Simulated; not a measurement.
# O6NbLaBa2, BLYP with spin-orbit coupling: a self-consistent calculation at fixed positions

Program: an electronic-structure code (development build), plane waves with its own PAW datasets. The cell matches entry 1528503 of the Crystallography Open Database, at 1.039 times its volume per atom.

## Input

Lengths are in Å, energies in eV and positions fractional. Keys for the starting density, mixing and convergence are left out.

```yaml
crystal:
  lattice:
    - [3.085014, 3.084558, 4.356863]
    - [3.085014, -3.084558, 4.356863]
    - [3.137941, 3.084558, -4.356863]
  atoms:
    - { symbol: O, position: [0.28, 0.582, 0.302] }
    - { symbol: O, position: [0.72, 0.418, 0.698] }
    - { symbol: Nb, position: [0.5, 0.5, 0.0] }
    - { symbol: La, position: [0.0, 0.5, 0.5] }
    - { symbol: Ba, position: [0.7516, 0.9953, 0.2437] }
    - { symbol: Ba, position: [0.2484, 0.0047, 0.7563] }
    - { symbol: O, position: [0.271, 0.963, 0.192] }
    - { symbol: O, position: [0.229, 0.537, 0.808] }
    - { symbol: O, position: [0.729, 0.037, 0.808] }
    - { symbol: O, position: [0.771, 0.463, 0.192] }
kpoints:
  mp_grid: { grid: [4, 4, 4], shift: [0.0, 0.0, 0.0] }
magnetization:
  noncollinear: true
  spin_orbit: true
scf:
  occupations: { method: fermi_dirac, width: 0.023 }
hamiltonian:
  pseudopotentials: { kind: paw_fr }
  xc: blyp
basis:
  ecutwfc: 420
```

## Result

- Free energy: -26218.9829 eV per cell, -2621.8983 eV per atom (its zero depends on the PAW datasets)
- Energy extrapolated to zero smearing: -26218.9829 eV per cell
- Valence electrons: 80
- k-points at the start of the run: 64 (the crystal's symmetry wasn't imposed)
- Spin: spinor wavefunctions, with every site's spin moment under 0.01 μB

Electrons near each atom are the smooth valence density's integral over a sphere (radii in Å: O 0.95, Nb 1.40, La 1.40, Ba 1.40). The spheres may overlap, only waves up to 11 Å⁻¹ are summed, and the values aren't ionic charges.

| Atom | Electrons |
|---|---|
| O 1 | 5.71 |
| O 2 | 5.71 |
| Nb 3 | 11.79 |
| La 4 | 8.34 |
| Ba 5 | 7.35 |
| Ba 6 | 7.35 |
| O 7 | 5.70 |
| O 8 | 5.70 |
| O 9 | 5.70 |
| O 10 | 5.70 |

Long-wave Fourier components of the smooth valence density, as its integral over the cell times exp(-iG·r), in electrons:

| h k l | d, Å | Re | Im |
|---|---|---|---|
| 0 0 1 | 5.079 | 7.32 | 0.00 |
| 1 1 0 | 5.050 | 11.7 | 0.00 |
| 0 1 -1 | 5.035 | -4.35 | 0.00 |
| 1 0 0 | 5.035 | -4.35 | 0.00 |
| 0 1 0 | 4.381 | -13.5 | 0.00 |
| 1 0 1 | 4.381 | -13.5 | 0.00 |
| 1 1 -1 | 4.357 | 14.9 | 0.00 |
| 1 1 1 | 3.111 | 6.50 | 0.00 |
| 0 1 -2 | 3.096 | -9.14 | 0.00 |
| 1 0 -1 | 3.096 | -9.14 | 0.00 |
| 1 -1 1 | 3.085 | 8.96 | 0.00 |
| 1 2 -1 | 3.083 | -12.5 | 0.00 |
| 2 1 0 | 3.083 | -12.5 | 0.00 |
| 0 1 1 | 2.651 | 4.19 | 0.00 |

This state isn't known to be the ground state.
